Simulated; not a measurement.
# Rb2Cl6Pb, BLYP: a self-consistent calculation at fixed positions

Program: an electronic-structure code (development build), plane waves with its own PAW datasets. The cell is a crystal's, with a point defect. It was generated, and needn't be a real material.

## Input

Lengths are in Å, energies in eV and positions fractional. Keys for the starting density, mixing and convergence are left out.

```yaml
crystal:
  lattice:
    - [0.026201, 4.919198, 4.934787]
    - [4.891842, 0.047197, 4.913791]
    - [4.929535, 4.935895, 0.009504]
  atoms:
    - { symbol: Rb, position: [0.30939, 0.228145, 0.210049] }
    - { symbol: Rb, position: [0.725098, 0.787087, 0.777802] }
    - { symbol: Cl, position: [0.819318, 0.215822, 0.239353] }
    - { symbol: Cl, position: [0.217624, 0.742304, 0.232043] }
    - { symbol: Cl, position: [0.219765, 0.815292, 0.716382] }
    - { symbol: Pb, position: [0.753596, 0.227071, 0.72827] }
    - { symbol: Cl, position: [0.20285, 0.23868, 0.791856] }
    - { symbol: Cl, position: [0.757715, 0.780647, 0.214601] }
    - { symbol: Cl, position: [0.00181, 0.008222, 0.976078] }
kpoints:
  mp_grid: { grid: [3, 3, 3], shift: [0.0, 0.5, 0.0] }
magnetization:
  spin_polarized: false
scf:
  occupations: { method: methfessel_paxton, width: 0.2734 }
  lower_state_search: "off"
hamiltonian:
  pseudopotentials: { kind: paw }
  xc: blyp
basis:
  ecutwfc: 420
```

## Result

- Free energy: -25002.7192 eV per cell, -2778.0799 eV per atom (its zero depends on the PAW datasets)
- Energy extrapolated to zero smearing: -25002.7137 eV per cell
- Valence electrons: 74
- k-points at the start of the run: 14
- Spin: not polarised

Electrons near each atom are the smooth valence density's integral over a sphere (radii in Å: Rb 1.40, Cl 1.28, Pb 1.40). The spheres may overlap, only waves up to 11 Å⁻¹ are summed, and the values aren't ionic charges.

| Atom | Electrons |
|---|---|
| Rb 1 | 7.48 |
| Rb 2 | 7.48 |
| Cl 3 | 6.21 |
| Cl 4 | 6.27 |
| Cl 5 | 6.25 |
| Pb 6 | 12.00 |
| Cl 7 | 6.26 |
| Cl 8 | 6.20 |
| Cl 9 | 6.55 |

Long-wave Fourier components of the smooth valence density, as the integral over the cell of the density times exp(-iG·r), in electrons:

| h k l | d, Å | Re | Im |
|---|---|---|---|
| 1 1 1 | 5.698 | 2.74 | 6.14 |
| 0 0 1 | 5.683 | 9.46 | 5.89 |
| 1 0 0 | 5.657 | 8.88 | 5.62 |
| 0 1 0 | 5.625 | 14.4 | -6.05 |
| 1 1 0 | 4.920 | 8.88 | 1.35 |
| 1 0 1 | 4.904 | -2.43 | 0.06 |
| 0 1 1 | 4.897 | 9.20 | 3.18 |
| 1 1 2 | 3.488 | 1.25 | -5.24 |
| 2 1 1 | 3.484 | 1.17 | -9.12 |
| 1 0 -1 | 3.475 | 9.75 | -1.85 |
| 1 2 1 | 3.466 | 8.67 | 5.32 |
| 0 1 -1 | 3.462 | 0.65 | -3.05 |
| 1 -1 0 | 3.443 | 1.45 | 2.17 |
| 2 1 2 | 2.973 | 1.21 | -3.15 |

This state isn't known to be the ground state.
